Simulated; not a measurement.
# KTbS2, PBE: a self-consistent calculation at fixed positions

Program: an electronic-structure code (development build), plane waves with its own PAW datasets. The cell is strained, with displaced atoms. It was generated, and needn't be a real material.

## Input

Lengths are in Å, energies in eV and positions fractional. Keys for the starting density, mixing and convergence are left out.

```yaml
crystal:
  lattice:
    - [4.054133, -0.006285, 0.0466]
    - [-2.03251, 3.553571, -0.079034]
    - [-1.944991, 1.070764, 7.206668]
  atoms:
    - { symbol: K, position: [0.930608, 0.998667, 0.971273] }
    - { symbol: Tb, position: [0.442357, 0.611325, 0.47472] }
    - { symbol: S, position: [0.242296, 0.718724, 0.698395] }
    - { symbol: S, position: [0.827607, 0.24869, 0.277093] }
kpoints:
  mp_grid: { grid: [5, 5, 3], shift: [0.5, 0.0, 0.5] }
magnetization:
  spin_polarized: false
scf:
  occupations: { method: fermi_dirac }
  lower_state_search: "off"
hamiltonian:
  pseudopotentials: { kind: paw }
  xc: pbe
basis:
  ecutwfc: 420
```

## Result

- Free energy: -13285.9845 eV per cell, -3321.4961 eV per atom (its zero depends on the PAW datasets)
- Energy extrapolated to zero smearing: -13285.5672 eV per cell
- Valence electrons: 40
- k-points at the start of the run: 38
- Spin: not polarised

Electrons near each atom are the smooth valence density's integral over a sphere (radii in Å: K 1.40, Tb 1.40, S 1.32). The spheres may overlap, only waves up to 11 Å⁻¹ are summed, and the values aren't ionic charges.

| Atom | Electrons |
|---|---|
| K 1 | 7.89 |
| Tb 2 | 17.12 |
| S 3 | 5.51 |
| S 4 | 5.43 |

Long-wave Fourier components of the smooth valence density, as its integral over the cell times exp(-iG·r), in electrons:

| h k l | d, Å | Re | Im |
|---|---|---|---|
| 0 0 1 | 7.244 | -11.7 | -1.48 |
| 0 0 2 | 3.622 | 11.8 | 5.22 |
| 0 1 0 | 3.520 | -4.80 | 8.35 |
| 1 0 0 | 3.473 | -5.06 | -2.55 |
| 1 -1 -1 | 3.459 | -1.90 | -8.91 |
| 1 -1 0 | 3.388 | 5.17 | 15.5 |
| 0 1 1 | 3.343 | 10.3 | -6.51 |
| 1 0 -1 | 3.341 | 11.5 | 5.84 |
| 0 1 -1 | 3.015 | 18.1 | -9.57 |
| 1 0 1 | 2.958 | 18.6 | 7.94 |
| 1 -1 -2 | 2.909 | 17.5 | 5.73 |
| 1 -1 1 | 2.786 | 1.98 | -8.21 |
| 1 0 -2 | 2.728 | -5.13 | -0.55 |
| 0 1 2 | 2.708 | -3.25 | 6.29 |

This state isn't known to be the ground state.
